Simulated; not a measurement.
# LuS2Rb, a composed functional: a self-consistent calculation at fixed positions

Program: an electronic-structure code (development build), plane waves with its own PAW datasets. The cell is a known structure type with other elements put in, then strained and with its atoms displaced. It was generated, and needn't be a real material.

## Input

Lengths are in Å, energies in eV and positions fractional. Keys for the starting density, mixing and convergence are left out.

```yaml
crystal:
  lattice:
    - [1.929068, 3.371444, 0.155408]
    - [-2.11751, 3.480242, 0.109154]
    - [-1.967105, 1.485597, 7.850131]
  atoms:
    - { symbol: Lu, position: [0.544131, 0.007624, 0.493712] }
    - { symbol: S, position: [0.238708, 0.550055, 0.694974] }
    - { symbol: S, position: [0.782011, 0.463877, 0.311158] }
    - { symbol: Rb, position: [0.008017, 0.969299, 0.001113] }
kpoints:
  mp_grid: { grid: [3, 3, 1], shift: [0, 0, 0] }
magnetization:
  spin_polarized: false
scf:
  occupations: { method: fermi_dirac }
hamiltonian:
  pseudopotentials: { kind: paw }
  xc:
    exchange: pbe
    correlation: pbe
    exx: { coeff: 0.298, omega: 0.325 }
basis:
  ecutwfc: 420
```

## Result

The hybrid ran on the mesh above. Its free energy and density were then corrected to a 5×5×3 mesh, by adding the change that a PBE run showed between the two meshes.

- Free energy: -19815.3762 eV per cell, -4953.8440 eV per atom (its zero depends on the PAW datasets)
- Valence electrons: 46
- k-points at the start of the run: 5
- Spin: not polarised

Electrons near each atom are the smooth valence density's integral over a sphere (radii in Å: Lu 1.40, S 1.32, Rb 1.40). The spheres may overlap, only waves up to 11 Å⁻¹ are summed, and the values aren't ionic charges.

| Atom | Electrons |
|---|---|
| Lu 1 | 22.75 |
| S 2 | 5.38 |
| S 3 | 5.45 |
| Rb 4 | 7.48 |

Long-wave Fourier components of the smooth valence density, as its integral over the cell times exp(-iG·r), in electrons:

| h k l | d, Å | Re | Im |
|---|---|---|---|
| 0 0 1 | 7.810 | -19.3 | -0.86 |
| 0 0 2 | 3.905 | 19.0 | 1.68 |
| 0 1 1 | 3.534 | -13.0 | 1.05 |
| 0 1 0 | 3.395 | 16.7 | 0.33 |
| 1 0 0 | 3.390 | -11.8 | 4.72 |
| 1 1 1 | 3.348 | 15.9 | -3.69 |
| 1 1 0 | 3.343 | -11.6 | 6.37 |
| 1 0 -1 | 3.211 | 15.6 | -5.49 |
| 0 1 2 | 3.069 | 26.7 | 0.88 |
| 1 0 1 | 3.017 | 25.7 | -4.70 |
| 1 1 2 | 2.866 | -9.57 | 4.19 |
| 1 1 -1 | 2.857 | 23.7 | -5.71 |
| 0 1 -1 | 2.815 | -9.85 | 2.13 |
| 1 0 -2 | 2.675 | -9.07 | 5.41 |

This state isn't known to be the ground state.
